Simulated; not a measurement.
# N2Nb2Cr2, PBE: a self-consistent calculation at fixed positions

Program: an electronic-structure code (development build), plane waves with its own PAW datasets. The cell is strained, with displaced atoms. It was generated, and needn't be a real material.

## Input

Lengths are in Å, energies in eV and positions fractional. Keys for the starting density, mixing and convergence are left out.

```yaml
crystal:
  lattice:
    - [2.927169, -0.074857, 0.013199]
    - [-0.074857, 3.178154, 0.006726]
    - [0.032123, 0.016368, 7.478694]
  atoms:
    - { symbol: "N", position: [0.005411, 0.539676, 0.332636] }
    - { symbol: "N", position: [0.508431, 0.9817, 0.633249] }
    - { symbol: Nb, position: [0.983166, 0.4688, 0.668902] }
    - { symbol: Nb, position: [0.47029, 0.041353, 0.34035] }
    - { symbol: Cr, position: [0.972324, 0.478268, 0.074252] }
    - { symbol: Cr, position: [0.458052, 0.982497, 0.904524] }
kpoints:
  mp_grid: { grid: [6, 6, 3], shift: [0.0, 0.0, 0.0] }
magnetization:
  spin_polarized: false
scf:
  occupations: { method: fermi_dirac }
  lower_state_search: "off"
hamiltonian:
  pseudopotentials: { kind: paw }
  xc: pbe
basis:
  ecutwfc: 420
```

## Result

- Free energy: -16631.7932 eV per cell, -2771.9655 eV per atom (its zero depends on the PAW datasets)
- Energy extrapolated to zero smearing: -16631.7474 eV per cell
- Valence electrons: 64
- k-points at the start of the run: 56
- Spin: not polarised

Electrons near each atom are the smooth valence density's integral over a sphere (radii in Å: N 1.02, Nb 1.40, Cr 1.40). The spheres may overlap, only waves up to 11 Å⁻¹ are summed, and the values aren't ionic charges.

| Atom | Electrons |
|---|---|
| N 1 | 5.11 |
| N 2 | 5.12 |
| Nb 3 | 11.72 |
| Nb 4 | 11.76 |
| Cr 5 | 13.84 |
| Cr 6 | 13.84 |

Long-wave Fourier components of the smooth valence density, as the integral over the cell of the density times exp(-iG·r), in electrons:

| h k l | d, Å | Re | Im |
|---|---|---|---|
| 0 0 1 | 7.478 | 5.16 | 1.25 |
| 0 0 2 | 3.739 | -0.02 | 1.36 |
| 0 1 0 | 3.175 | 0.02 | -2.27 |
| 0 1 1 | 2.928 | -2.49 | 4.04 |
| 1 0 0 | 2.925 | 0.27 | -1.29 |
| 0 1 -1 | 2.918 | -0.47 | -2.91 |
| 1 0 1 | 2.732 | 1.76 | -3.67 |
| 1 0 -1 | 2.715 | 1.30 | 3.06 |
| 0 0 3 | 2.493 | 15.3 | 0.67 |
| 0 1 2 | 2.426 | -1.80 | 17.8 |
| 0 1 -2 | 2.415 | 1.45 | -16.9 |
| 1 0 2 | 2.314 | 4.61 | -16.1 |
| 1 0 -2 | 2.294 | -4.11 | 16.3 |
| 1 -1 0 | 2.206 | -27.6 | -3.01 |

This state isn't known to be the ground state. Spin polarisation was switched off, and a magnetic state may lie much lower.
